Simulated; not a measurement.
# Rh3Ce, PBE: a self-consistent calculation at fixed positions

Program: an electronic-structure code (development build), plane waves with its own PAW datasets. The cell is strained, with displaced atoms. It was generated, and needn't be a real material.

## Input

Lengths are in Å, energies in eV and positions fractional. Keys for the starting density, mixing and convergence are left out.

```yaml
crystal:
  lattice:
    - [3.987854, -0.031186, 0.054914]
    - [-0.031186, 4.054475, -0.046914]
    - [0.054914, -0.046914, 3.854649]
  atoms:
    - { symbol: Rh, position: [0.99834, 0.50323, 0.499045], spin: 1, spin_axis: [1.0, 0.0, 0.0] }
    - { symbol: Rh, position: [0.502865, 0.003248, 0.502925], spin: 1, spin_axis: [1.0, 0.0, 0.0] }
    - { symbol: Rh, position: [0.50305, 0.499515, 0.994796], spin: 1, spin_axis: [1.0, 0.0, 0.0] }
    - { symbol: Ce, position: [0.990006, 0.018375, 0.011261], spin: 1, spin_axis: [1.0, 0.0, 0.0] }
kpoints:
  mp_grid: { grid: [5, 5, 5], shift: [0.0, 0.0, 0.5] }
magnetization:
  noncollinear: true
  spin_orbit: false
  spin_spiral: { q: [0.2, 0.0, 0.0] }
scf:
  occupations: { method: fermi_dirac }
hamiltonian:
  pseudopotentials: { kind: paw }
  xc: pbe
basis:
  ecutwfc: 420
```

## Result

- Free energy: -25786.4817 eV per cell, -6446.6204 eV per atom (its zero depends on the PAW datasets)
- Energy extrapolated to zero smearing: -25786.4311 eV per cell
- Valence electrons: 63
- k-points at the start of the run: 63
- Spin: spinor wavefunctions, with every site's spin moment under 0.01 μB

Electrons near each atom are the smooth valence density's integral over a sphere (radii in Å: Rh 1.40, Ce 1.40). The spheres may overlap, only waves up to 11 Å⁻¹ are summed, and the values aren't ionic charges.

| Atom | Electrons |
|---|---|
| Rh 1 | 16.46 |
| Rh 2 | 16.47 |
| Rh 3 | 16.44 |
| Ce 4 | 9.84 |

Long-wave Fourier components of the smooth valence density, as its integral over the cell times exp(-iG·r), in electrons:

| h k l | d, Å | Re | Im |
|---|---|---|---|
| 0 1 0 | 4.053 | -6.16 | -0.85 |
| 1 0 0 | 3.986 | -6.15 | 1.05 |
| 0 0 1 | 3.853 | -6.17 | 0.10 |
| 1 -1 0 | 2.864 | -6.15 | 0.19 |
| 0 1 -1 | 2.826 | -6.07 | -0.13 |
| 1 1 0 | 2.821 | -6.07 | 0.11 |
| 1 0 1 | 2.809 | -6.08 | -0.70 |
| 0 1 1 | 2.760 | -6.10 | -0.84 |
| 1 0 -1 | 2.733 | -6.06 | 0.99 |
| 1 -1 1 | 2.340 | 27.4 | 0.53 |
| 1 1 1 | 2.280 | 26.4 | -0.64 |
| 1 1 -1 | 2.272 | 26.3 | -0.64 |
| 1 -1 -1 | 2.259 | 26.0 | 0.48 |
| 0 2 0 | 2.027 | 21.8 | -0.85 |

This state isn't known to be the ground state. An open f shell has many self-consistent states, and a run often ends in a higher one.
